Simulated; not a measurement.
# I6Rb2Te, LDA: a self-consistent calculation at fixed positions

Program: an electronic-structure code (development build), plane waves with its own PAW datasets. The cell is a known structure type with other elements put in, at an estimated volume. It was generated, and needn't be a real material.

## Input

Lengths are in Å, energies in eV and positions fractional. Keys for the starting density, mixing and convergence are left out.

```yaml
crystal:
  lattice:
    - [0.0, 5.808665, 5.808665]
    - [5.808665, 0.0, 5.808665]
    - [5.808665, 5.808665, 0.0]
  atoms:
    - { symbol: I, position: [0.75, 0.25, 0.25] }
    - { symbol: I, position: [0.25, 0.75, 0.25] }
    - { symbol: I, position: [0.25, 0.75, 0.75] }
    - { symbol: I, position: [0.75, 0.25, 0.75] }
    - { symbol: I, position: [0.25, 0.25, 0.75] }
    - { symbol: I, position: [0.75, 0.75, 0.25] }
    - { symbol: Rb, position: [0.25, 0.25, 0.25] }
    - { symbol: Rb, position: [0.75, 0.75, 0.75] }
    - { symbol: Te, position: [0.0, 0.0, 0.0] }
kpoints:
  mp_grid: { grid: [3, 3, 3], shift: [0.0, 0.0, 0.0] }
magnetization:
  spin_polarized: false
scf:
  occupations: { method: fermi_dirac }
  lower_state_search: "off"
hamiltonian:
  pseudopotentials: { kind: paw }
  xc: lda
basis:
  ecutwfc: 420
```

## Result

- Free energy: -57310.5034 eV per cell, -6367.8337 eV per atom (its zero depends on the PAW datasets)
- Energy extrapolated to zero smearing: -57310.5029 eV per cell
- Valence electrons: 136
- k-points at the start of the run: 4
- Spin: not polarised

Electrons near each atom are the smooth valence density's integral over a sphere (radii in Å: I 1.40, Rb 1.40, Te 1.40). The spheres may overlap, only waves up to 11 Å⁻¹ are summed, and the values aren't ionic charges.

| Atom | Electrons |
|---|---|
| I 1 | 15.08 |
| I 2 | 15.08 |
| I 3 | 15.08 |
| I 4 | 15.08 |
| I 5 | 15.08 |
| I 6 | 15.08 |
| Rb 7 | 7.42 |
| Rb 8 | 7.42 |
| Te 9 | 13.92 |

Long-wave Fourier components of the smooth valence density, as its integral over the cell times exp(-iG·r), in electrons:

| h k l | d, Å | Re | Im |
|---|---|---|---|
| 1 1 1 | 6.707 | 13.9 | 0.00 |
| 0 0 1 | 6.707 | 13.9 | 0.00 |
| 0 1 0 | 6.707 | 13.9 | 0.00 |
| 1 0 0 | 6.707 | 13.9 | 0.00 |
| 0 1 1 | 5.809 | 28.5 | 0.00 |
| 1 0 1 | 5.809 | 28.5 | 0.00 |
| 1 1 0 | 5.809 | 28.5 | 0.00 |
| 1 2 1 | 4.107 | -2.59 | 0.00 |
| 2 1 1 | 4.107 | -2.59 | 0.00 |
| 0 1 -1 | 4.107 | -2.59 | 0.00 |
| 1 0 -1 | 4.107 | -2.59 | 0.00 |
| 1 1 2 | 4.107 | -2.59 | 0.00 |
| 1 -1 0 | 4.107 | -2.59 | 0.00 |
| 0 2 1 | 3.503 | 10.4 | 0.00 |

This state isn't known to be the ground state.
